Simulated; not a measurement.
# O10RbNb3Sr2, a composed functional: a self-consistent calculation at fixed positions

Program: an electronic-structure code (development build), plane waves with its own PAW datasets. The cell is strained, with displaced atoms. It was generated, and needn't be a real material.

## Input

Lengths are in Å, energies in eV and positions fractional. Keys for the starting density, mixing and convergence are left out.

```yaml
crystal:
  lattice:
    - [3.84481373, 0.09688223, 0.02805451]
    - [0.09688223, 3.71452359, -0.05777451]
    - [0.11000935, -0.22654953, 15.71640432]
  atoms:
    - { symbol: O, position: [0.97866831, 0.52705575, 0.26452215] }
    - { symbol: O, position: [0.49449436, 0.00036579, 0.2651464] }
    - { symbol: O, position: [0.00764365, 0.52654996, 0.72869758] }
    - { symbol: O, position: [0.49874861, 0.99970537, 0.73659219] }
    - { symbol: O, position: [0.99704853, 0.00255584, 0.39701578] }
    - { symbol: O, position: [0.00730657, 0.00216555, 0.60192869] }
    - { symbol: Rb, position: [0.48849646, 0.50911939, 0.50561654] }
    - { symbol: O, position: [0.98756664, 0.52336744, 0.99816147] }
    - { symbol: O, position: [0.51645612, 0.04202842, 0.99979437] }
    - { symbol: Nb, position: [0.99775966, 0.97092164, 0.00038869] }
    - { symbol: Nb, position: [0.99809418, 0.01132253, 0.28322074] }
    - { symbol: Nb, position: [0.00580026, 0.0006837, 0.71369204] }
    - { symbol: Sr, position: [0.49175877, 0.49284046, 0.14240325] }
    - { symbol: Sr, position: [0.50837842, 0.49972236, 0.85183244] }
    - { symbol: O, position: [0.99782956, 0.01093854, 0.12744041] }
    - { symbol: O, position: [0.02077623, 0.96860455, 0.86716082] }
kpoints:
  mp_grid: { grid: [5, 5, 2], shift: [0.5, 0.0, 0.5] }
magnetization:
  spin_polarized: false
scf:
  occupations: { method: fermi_dirac }
  lower_state_search: "off"
hamiltonian:
  pseudopotentials: { kind: paw }
  xc: { exchange: { pbe: 0.28, b88: 0.72 }, correlation: pbesol }
basis:
  ecutwfc: 420
```

## Result

- Free energy: -29830.4395 eV per cell, -1864.4025 eV per atom (its zero depends on the PAW datasets)
- Energy extrapolated to zero smearing: -29830.4395 eV per cell
- Valence electrons: 128
- k-points at the start of the run: 25
- Spin: not polarised

Electrons near each atom are the smooth valence density's integral over a sphere (radii in Å: O 0.95, Rb 1.40, Nb 1.40, Sr 1.40). The spheres may overlap, only waves up to 11 Å⁻¹ are summed, and the values aren't ionic charges.

| Atom | Electrons |
|---|---|
| O 1 | 5.91 |
| O 2 | 5.84 |
| O 3 | 5.93 |
| O 4 | 5.84 |
| O 5 | 5.69 |
| O 6 | 5.74 |
| Rb 7 | 7.45 |
| O 8 | 6.02 |
| O 9 | 5.85 |
| Nb 10 | 12.94 |
| Nb 11 | 12.73 |
| Nb 12 | 12.88 |
| Sr 13 | 8.09 |
| Sr 14 | 8.10 |
| O 15 | 5.72 |
| O 16 | 5.69 |

Long-wave Fourier components of the smooth valence density, as its integral over the cell times exp(-iG·r), in electrons:

| h k l | d, Å | Re | Im |
|---|---|---|---|
| 0 0 1 | 15.710 | 18.2 | 0.60 |
| 0 0 2 | 7.855 | -14.6 | -1.33 |
| 0 0 3 | 5.237 | 15.0 | 0.26 |
| 0 0 4 | 3.927 | 24.3 | -1.19 |
| 1 0 0 | 3.841 | 28.1 | -0.07 |
| 1 0 1 | 3.744 | 2.76 | 0.93 |
| 1 0 -1 | 3.717 | -0.10 | 1.42 |
| 0 1 0 | 3.710 | 27.6 | 2.54 |
| 0 1 -1 | 3.635 | 3.22 | 1.23 |
| 0 1 1 | 3.586 | -0.24 | 0.57 |
| 1 0 2 | 3.472 | -6.53 | 0.30 |
| 1 0 -2 | 3.429 | -5.47 | 0.95 |
| 0 1 -2 | 3.395 | -5.26 | -0.52 |
| 0 1 2 | 3.316 | -7.57 | 0.36 |

This state isn't known to be the ground state.
